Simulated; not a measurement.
# Cu2F4, PBE +U: a self-consistent calculation at fixed positions

Program: an electronic-structure code (development build), plane waves with its own PAW datasets. The cell is a known structure type with other elements put in, at an estimated volume. It was generated, and needn't be a real material.

## Input

Lengths are in Å, energies in eV and positions fractional. Keys for the starting density, mixing and convergence are left out.

```yaml
crystal:
  lattice:
    - [4.881732, 0.0, 0.0]
    - [0.0, 4.881732, 0.0]
    - [0.0, 0.0, 3.20901471]
  atoms:
    - { symbol: Cu, position: [0.0, 0.0, 0.0], spin: 1.0 }
    - { symbol: Cu, position: [0.5, 0.5, 0.5], spin: 1.0 }
    - { symbol: F, position: [0.304, 0.304, 0.0] }
    - { symbol: F, position: [0.696, 0.696, 0.0] }
    - { symbol: F, position: [0.804, 0.196, 0.5] }
    - { symbol: F, position: [0.196, 0.804, 0.5] }
kpoints:
  mp_grid: { grid: [4, 4, 6], shift: [0.5, 0.5, 0.0] }
magnetization:
  spin_polarized: true
scf:
  occupations: { method: fermi_dirac, width: 0.0616 }
hamiltonian:
  pseudopotentials: { kind: paw }
  xc: pbe
  hubbard:
    projectors: all-electron-ortho-atomic
    sites: [{ species: Cu, l: d, u_eff: 2.25 }]
basis:
  ecutwfc: 420
```

## Result

- Free energy: -16480.4993 eV per cell, -2746.7499 eV per atom (its zero depends on the PAW datasets)
- Energy extrapolated to zero smearing: -16480.4903 eV per cell
- Valence electrons: 66
- k-points at the start of the run: 12
- Spin: collinear
- Total spin moment of the cell: about 2.0 μB

Electrons near each atom are the smooth valence density's integral over a sphere (radii in Å: Cu 1.40, F 0.96). The spheres may overlap, only waves up to 11 Å⁻¹ are summed, and the values aren't ionic charges. The spin moments are the program's own, from other spheres that don't overlap.

| Atom | Electrons | Spin moment, μB |
|---|---|---|
| Cu 1 | 18.28 | 0.73 |
| Cu 2 | 18.28 | 0.73 |
| F 3 | 6.68 | 0.13 |
| F 4 | 6.68 | 0.13 |
| F 5 | 6.68 | 0.13 |
| F 6 | 6.68 | 0.13 |

Long-wave Fourier components of the smooth valence density, as its integral over the cell times exp(-iG·r), in electrons:

| h k l | d, Å | Re | Im |
|---|---|---|---|
| 1 1 0 | 3.452 | 32.8 | 0.00 |
| 1 -1 0 | 3.452 | 32.8 | 0.00 |
| 0 1 1 | 2.682 | 20.5 | 0.00 |
| 0 1 -1 | 2.682 | 20.5 | 0.00 |
| 1 0 1 | 2.682 | 20.5 | 0.00 |
| 1 0 -1 | 2.682 | 20.5 | 0.00 |
| 0 2 0 | 2.441 | 11.2 | 0.00 |
| 2 0 0 | 2.441 | 11.2 | 0.00 |
| 1 1 1 | 2.350 | -16.5 | 0.00 |
| 1 1 -1 | 2.350 | -16.5 | 0.00 |
| 1 -1 1 | 2.350 | 16.5 | 0.00 |
| 1 -1 -1 | 2.350 | 16.5 | 0.00 |
| 1 2 0 | 2.183 | 10.2 | 0.00 |
| 1 -2 0 | 2.183 | -10.2 | 0.00 |

This state isn't known to be the ground state.
